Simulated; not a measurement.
# IP, PBE: a self-consistent calculation at fixed positions

Program: an electronic-structure code (development build), plane waves with its own PAW datasets. The cell is a known structure type with other elements put in, then strained and with its atoms displaced. It was generated, and needn't be a real material.

## Input

Lengths are in Å, energies in eV and positions fractional. Keys for the starting density, mixing and convergence are left out.

```yaml
crystal:
  lattice:
    - [0.061304, 2.937968, 3.097238]
    - [3.051194, -0.067887, 3.226429]
    - [2.941693, 2.957658, 0.041614]
  atoms:
    - { symbol: I, position: [0.980048, 0.896034, 0.040438] }
    - { symbol: P, position: [0.432062, 0.618117, 0.433659] }
kpoints:
  mp_grid: { grid: [5, 5, 5], shift: [0.0, 0.5, 0.0] }
magnetization:
  spin_polarized: false
scf:
  occupations: { method: methfessel_paxton, width: 0.0191 }
  lower_state_search: "off"
hamiltonian:
  pseudopotentials: { kind: paw }
  xc: pbe
basis:
  ecutwfc: 420
```

## Result

- Free energy: -8266.3677 eV per cell, -4133.1838 eV per atom (its zero depends on the PAW datasets)
- Energy extrapolated to zero smearing: -8266.3677 eV per cell
- Valence electrons: 22
- k-points at the start of the run: 63
- Spin: not polarised

Electrons near each atom are the smooth valence density's integral over a sphere (radii in Å: I 1.40, P 1.39). The spheres may overlap, only waves up to 11 Å⁻¹ are summed, and the values aren't ionic charges.

| Atom | Electrons |
|---|---|
| I 1 | 15.04 |
| P 2 | 4.26 |

Long-wave Fourier components of the smooth valence density, as its integral over the cell times exp(-iG·r), in electrons:

| h k l | d, Å | Re | Im |
|---|---|---|---|
| 0 1 0 | 3.611 | 7.42 | 8.59 |
| 1 1 1 | 3.505 | 7.46 | 5.44 |
| 0 0 1 | 3.442 | 8.74 | -3.76 |
| 1 0 0 | 3.416 | 8.99 | 0.43 |
| 1 1 0 | 3.136 | 9.19 | 6.72 |
| 1 0 1 | 2.981 | 11.0 | -0.02 |
| 0 1 1 | 2.962 | 10.7 | 3.33 |
| 1 2 1 | 2.216 | 3.22 | 6.44 |
| 0 1 -1 | 2.191 | 4.61 | 5.24 |
| 2 1 1 | 2.131 | 6.16 | 4.59 |
| 1 -1 0 | 2.117 | 6.11 | -3.13 |
| 1 0 -1 | 2.096 | 6.93 | 2.57 |
| 1 1 2 | 2.085 | 7.06 | 2.08 |
| 1 2 0 | 1.921 | 0.79 | 6.18 |

This state isn't known to be the ground state.
